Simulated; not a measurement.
# SSc, a composed functional: a self-consistent calculation at fixed positions

Program: an electronic-structure code (development build), plane waves with its own PAW datasets. The cell is a known structure type with other elements put in, then strained and with its atoms displaced. It was generated, and needn't be a real material.

## Input

Lengths are in Å, energies in eV and positions fractional. Keys for the starting density, mixing and convergence are left out.

```yaml
crystal:
  lattice:
    - [-0.096968, 2.687936, 2.707175]
    - [2.679793, -0.087797, 2.698005]
    - [2.60864, 2.607612, -0.016644]
  atoms:
    - { symbol: S, position: [0.483831, 0.489343, 0.495848] }
    - { symbol: Sc, position: [0.983533, 0.049941, 0.989048] }
kpoints:
  mp_grid: { grid: [6, 6, 6], shift: [0.0, 0.5, 0.0] }
magnetization:
  spin_polarized: false
scf:
  occupations: { method: fermi_dirac, width: 0.0233 }
  lower_state_search: "off"
hamiltonian:
  pseudopotentials: { kind: paw }
  xc: { exchange: r2scan, correlation: pbesol }
basis:
  ecutwfc: 500
```

## Result

- Free energy: -3056.7866 eV per cell, -1528.3933 eV per atom (its zero depends on the PAW datasets)
- Energy extrapolated to zero smearing: -3056.7853 eV per cell
- Valence electrons: 17
- k-points at the start of the run: 108
- Spin: not polarised

Electrons near each atom are the smooth valence density's integral over a sphere (radii in Å: S 1.32, Sc 1.40). The spheres may overlap, only waves up to 11 Å⁻¹ are summed, and the values aren't ionic charges.

| Atom | Electrons |
|---|---|
| S 1 | 5.53 |
| Sc 2 | 9.49 |

Long-wave Fourier components of the smooth valence density, as its integral over the cell times exp(-iG·r), in electrons:

| h k l | d, Å | Re | Im |
|---|---|---|---|
| 1 0 0 | 3.187 | 3.63 | 0.38 |
| 0 1 0 | 3.173 | 3.33 | -2.28 |
| 0 0 1 | 3.062 | 3.61 | 0.37 |
| 1 1 1 | 3.037 | 3.62 | -1.47 |
| 1 1 0 | 2.711 | 7.80 | -0.85 |
| 0 1 1 | 2.689 | 7.67 | -1.20 |
| 1 0 1 | 2.688 | 7.75 | 1.26 |
| 1 -1 0 | 1.963 | 4.35 | 1.63 |
| 1 0 -1 | 1.918 | 4.44 | 0.18 |
| 0 1 -1 | 1.912 | 4.16 | -1.39 |
| 2 1 1 | 1.906 | 4.38 | 0.04 |
| 1 2 1 | 1.900 | 3.97 | -1.50 |
| 1 1 2 | 1.844 | 4.08 | -0.15 |
| 1 -1 -1 | 1.655 | 2.72 | 0.99 |

This state isn't known to be the ground state.
